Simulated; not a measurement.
# Rb2H2, PBE: a self-consistent calculation at fixed positions

Program: an electronic-structure code (development build), plane waves with its own PAW datasets. The cell is strained, with displaced atoms. It was generated, and needn't be a real material.

## Input

Lengths are in Å, energies in eV and positions fractional. Keys for the starting density, mixing and convergence are left out.

```yaml
crystal:
  lattice:
    - [-3.018567, -0.07736, 3.074432]
    - [2.948253, -0.01879, 3.004118]
    - [0.05857, 6.064221, -0.096151]
  atoms:
    - { symbol: Rb, position: [0.022889, 0.986505, 0.008305] }
    - { symbol: Rb, position: [0.533263, 0.501466, 0.524999] }
    - { symbol: H, position: [0.928284, 0.027063, 0.48185] }
    - { symbol: H, position: [0.49112, 0.528013, 0.003494] }
kpoints:
  mp_grid: { grid: [4, 4, 3], shift: [0.0, 0.0, 0.5] }
magnetization:
  spin_polarized: false
scf:
  occupations: { method: fermi_dirac }
  lower_state_search: "off"
hamiltonian:
  pseudopotentials: { kind: paw }
  xc: pbe
basis:
  ecutwfc: 420
```

## Result

- Free energy: -6566.9613 eV per cell, -1641.7403 eV per atom (its zero depends on the PAW datasets)
- Energy extrapolated to zero smearing: -6566.9613 eV per cell
- Valence electrons: 20
- k-points at the start of the run: 26
- Spin: not polarised

Electrons near each atom are the smooth valence density's integral over a sphere (radii in Å: Rb 1.40, H 0.66). The spheres may overlap, only waves up to 11 Å⁻¹ are summed, and the values aren't ionic charges.

| Atom | Electrons |
|---|---|
| Rb 1 | 7.46 |
| Rb 2 | 7.46 |
| H 3 | 0.60 |
| H 4 | 0.60 |

Long-wave Fourier components of the smooth valence density, as its integral over the cell times exp(-iG·r), in electrons:

| h k l | d, Å | Re | Im |
|---|---|---|---|
| 0 0 1 | 6.061 | 0.08 | 0.58 |
| 1 0 0 | 4.306 | -0.05 | 0.79 |
| 0 1 0 | 4.208 | -0.01 | 0.55 |
| 1 0 -1 | 3.571 | 8.19 | -1.11 |
| 0 1 -1 | 3.470 | 7.89 | 1.80 |
| 1 0 1 | 3.452 | 7.64 | -3.23 |
| 0 1 1 | 3.443 | 7.82 | -0.42 |
| 1 1 0 | 3.038 | 10.1 | -1.04 |
| 0 0 2 | 3.031 | 9.99 | -1.60 |
| 1 -1 0 | 2.982 | 9.69 | -1.07 |
| 1 1 -1 | 2.750 | 0.01 | -0.02 |
| 1 -1 -1 | 2.696 | 0.01 | -0.68 |
| 1 1 1 | 2.682 | 0.27 | 0.55 |
| 1 -1 1 | 2.656 | 0.24 | -0.06 |

This state isn't known to be the ground state.
